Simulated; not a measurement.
# As, PBE: a self-consistent calculation at fixed positions

Program: an electronic-structure code (development build), plane waves with its own PAW datasets. The system is an isolated atom, molecule or cluster in a periodic box.

## Input

Lengths are in Å, energies in eV and positions fractional. Keys for the starting density, mixing and convergence are left out.

```yaml
crystal:
  lattice:
    - [10.906934, 0.0, 0.0]
    - [0.0, 11.372798, 0.0]
    - [0.0, 0.0, 10.685238]
  atoms:
    - { symbol: As, position: [0.58301, 0.599165, 0.445437] }
kpoints:
  mp_grid: { grid: [1, 1, 1], shift: [0.0, 0.0, 0.0] }
magnetization:
  spin_polarized: false
scf:
  occupations: { method: fermi_dirac }
  lower_state_search: "off"
hamiltonian:
  pseudopotentials: { kind: paw }
  xc: pbe
basis:
  ecutwfc: 420
```

## Result

- Free energy: -4851.8836 eV per cell, -4851.8836 eV per atom (its zero depends on the PAW datasets)
- Energy extrapolated to zero smearing: -4851.6757 eV per cell
- Valence electrons: 15
- k-points at the start of the run: 1
- Spin: not polarised

Electrons near each atom are the smooth valence density's integral over a sphere (radii in Å: As 1.40). The spheres may overlap, only waves up to 11 Å⁻¹ are summed, and the values aren't ionic charges.

| Atom | Electrons |
|---|---|
| As 1 | 13.43 |

Long-wave Fourier components of the smooth valence density, as its integral over the cell times exp(-iG·r), in electrons:

| h k l | d, Å | Re | Im |
|---|---|---|---|
| 0 1 0 | 11.373 | -11.7 | 8.43 |
| 1 0 0 | 10.907 | -12.5 | 7.18 |
| 0 0 1 | 10.685 | -13.6 | -4.83 |
| 1 1 0 | 7.872 | 5.75 | -12.7 |
| 1 -1 0 | 7.872 | 13.8 | 1.41 |
| 0 1 1 | 7.787 | 13.3 | -3.84 |
| 0 1 -1 | 7.787 | 7.90 | -11.4 |
| 1 0 1 | 7.633 | 13.6 | -2.46 |
| 1 0 -1 | 7.633 | 8.99 | -10.5 |
| 1 1 1 | 6.338 | -9.31 | 9.62 |
| 1 1 -1 | 6.338 | -1.11 | 13.3 |
| 1 -1 1 | 6.338 | -12.1 | -5.76 |
| 1 -1 -1 | 6.338 | -13.0 | 3.20 |
| 0 2 0 | 5.686 | 4.17 | -12.4 |

This state isn't known to be the ground state.
